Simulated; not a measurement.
# Se6Ta3, r2SCAN: a self-consistent calculation at fixed positions

Program: an electronic-structure code (development build), plane waves with its own PAW datasets. The cell is a known structure type with other elements put in, at an estimated volume. It was generated, and needn't be a real material.

## Input

Lengths are in Å, energies in eV and positions fractional. Keys for the starting density, mixing and convergence are left out.

```yaml
crystal:
  lattice:
    - [0.0, 3.401429, 0.0]
    - [2.902385, -1.700714, 6.260818]
    - [6.092628, 0.0, -6.260818]
  atoms:
    - { symbol: Se, position: [0.9944, 0.9888, 0.6913] }
    - { symbol: Se, position: [0.0056, 0.0112, 0.3087] }
    - { symbol: Ta, position: [0.6396, 0.2792, 0.2903] }
    - { symbol: Ta, position: [0.3604, 0.7208, 0.7097] }
    - { symbol: Se, position: [0.2972, 0.5944, 0.3765] }
    - { symbol: Se, position: [0.7028, 0.4056, 0.6235] }
    - { symbol: Ta, position: [0.0, 0.0, 0.0] }
    - { symbol: Se, position: [0.6483, 0.2966, 0.0115] }
    - { symbol: Se, position: [0.3517, 0.7034, 0.9885] }
kpoints:
  mp_grid: { grid: [6, 3, 3], shift: [0.0, 0.5, 0.5] }
magnetization:
  spin_polarized: false
scf:
  occupations: { method: fermi_dirac }
  lower_state_search: "off"
hamiltonian:
  pseudopotentials: { kind: paw }
  xc: r2scan
basis:
  ecutwfc: 500
```

## Result

- Free energy: -62709.6153 eV per cell, -6967.7350 eV per atom (its zero depends on the PAW datasets)
- Energy extrapolated to zero smearing: -62709.5640 eV per cell
- Valence electrons: 135
- k-points at the start of the run: 28
- Spin: not polarised

Electrons near each atom are the smooth valence density's integral over a sphere (radii in Å: Se 1.40, Ta 1.40). The spheres may overlap, only waves up to 11 Å⁻¹ are summed, and the values aren't ionic charges.

| Atom | Electrons |
|---|---|
| Se 1 | 15.17 |
| Se 2 | 15.17 |
| Ta 3 | 11.27 |
| Ta 4 | 11.27 |
| Se 5 | 15.10 |
| Se 6 | 15.10 |
| Ta 7 | 11.31 |
| Se 8 | 15.19 |
| Se 9 | 15.19 |

Long-wave Fourier components of the smooth valence density, as the integral over the cell of the density times exp(-iG·r), in electrons:

| h k l | d, Å | Re | Im |
|---|---|---|---|
| 0 0 1 | 8.161 | 3.49 | 0.00 |
| 0 1 0 | 6.446 | 3.43 | 0.00 |
| 0 1 -1 | 6.261 | 23.4 | 0.00 |
| 0 1 1 | 4.358 | -1.99 | 0.00 |
| 0 1 -2 | 4.189 | -6.72 | 0.00 |
| 0 0 2 | 4.080 | 0.27 | 0.00 |
| 0 2 -1 | 3.448 | -11.0 | 0.00 |
| 1 0 0 | 3.289 | 0.53 | 0.00 |
| 1 -1 0 | 3.289 | 0.53 | 0.00 |
| 0 2 0 | 3.223 | 5.96 | 0.00 |
| 1 0 -1 | 3.152 | -3.41 | 0.00 |
| 1 -1 1 | 3.152 | -3.41 | 0.00 |
| 0 2 -2 | 3.130 | -39.0 | 0.00 |
| 0 1 2 | 2.998 | -22.0 | 0.00 |

This state isn't known to be the ground state.
